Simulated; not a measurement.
# Tb3S6Rb3, a composed functional: a self-consistent calculation at fixed positions

Program: an electronic-structure code (development build), plane waves with its own PAW datasets. The cell is a slab in vacuum. It was generated, and needn't be a real material.

## Input

Lengths are in Å, energies in eV and positions fractional. Keys for the starting density, mixing and convergence are left out.

```yaml
crystal:
  lattice:
    - [4.218825, 0.0, 0.0]
    - [2.015972, 3.47561, 0.0]
    - [0.0, 0.0, 37.78431169]
  atoms:
    - { symbol: Tb, position: [0.224837, 0.270788, 0.32850875] }
    - { symbol: Tb, position: [0.914894, 0.98239, 0.53147619] }
    - { symbol: Tb, position: [0.698146, 0.641612, 0.73502158] }
    - { symbol: S, position: [0.947418, 0.971998, 0.37481861] }
    - { symbol: S, position: [0.608309, 0.603749, 0.57808767] }
    - { symbol: S, position: [0.249974, 0.383524, 0.77503891] }
    - { symbol: S, position: [0.702278, 0.619155, 0.29342574] }
    - { symbol: S, position: [0.319804, 0.291211, 0.48977735] }
    - { symbol: S, position: [0.966546, 0.028663, 0.69616738] }
    - { symbol: Rb, position: [0.930539, 0.908024, 0.22496109] }
    - { symbol: Rb, position: [0.656665, 0.567657, 0.42763503] }
    - { symbol: Rb, position: [0.337036, 0.296094, 0.63553588] }
kpoints:
  mp_grid: { grid: [5, 5, 1], shift: [0.0, 0.5, 0.0] }
magnetization:
  spin_polarized: false
scf:
  occupations: { method: fermi_dirac }
  lower_state_search: "off"
hamiltonian:
  pseudopotentials: { kind: paw }
  xc: { exchange: pbe, correlation: pbe }
efield:
  axis: 3
  dipole_correction: true
  amplitude: 0.0
basis:
  ecutwfc: 420
```

## Result

- Free energy: -45047.4093 eV per cell, -3753.9508 eV per atom (its zero depends on the PAW datasets)
- Energy extrapolated to zero smearing: -45046.1735 eV per cell
- Valence electrons: 120
- k-points at the start of the run: 13
- Spin: not polarised

Electrons near each atom are the smooth valence density's integral over a sphere (radii in Å: Tb 1.40, S 1.32, Rb 1.40). The spheres may overlap, only waves up to 11 Å⁻¹ are summed, and the values aren't ionic charges.

| Atom | Electrons |
|---|---|
| Tb 1 | 16.94 |
| Tb 2 | 16.72 |
| Tb 3 | 16.84 |
| S 4 | 5.32 |
| S 5 | 5.28 |
| S 6 | 5.19 |
| S 7 | 5.47 |
| S 8 | 5.31 |
| S 9 | 5.35 |
| Rb 10 | 7.45 |
| Rb 11 | 7.51 |
| Rb 12 | 7.50 |

Long-wave Fourier components of the smooth valence density, as the integral over the cell of the density times exp(-iG·r), in electrons:

| h k l | d, Å | Re | Im |
|---|---|---|---|
| 0 0 1 | 37.784 | -59.9 | 3.84 |
| 0 0 2 | 18.892 | -21.6 | 3.45 |
| 0 0 3 | 12.595 | 14.0 | -5.41 |
| 0 0 4 | 9.446 | 24.7 | -14.4 |
| 0 0 5 | 7.557 | -18.2 | 32.4 |
| 0 0 6 | 6.297 | -0.22 | -16.9 |
| 0 0 7 | 5.398 | -3.08 | -11.2 |
| 0 0 8 | 4.723 | 2.20 | 5.32 |
| 0 0 9 | 4.198 | 9.67 | 27.2 |
| 0 0 10 | 3.778 | -9.81 | -35.5 |
| 1 0 0 | 3.649 | 9.88 | 9.13 |
| 1 0 1 | 3.632 | -18.1 | -11.9 |
| 1 0 -1 | 3.632 | 6.33 | 4.95 |
| 1 0 2 | 3.583 | 12.1 | 0.05 |

This state isn't known to be the ground state. Spin polarisation was switched off, and a magnetic state may lie much lower.
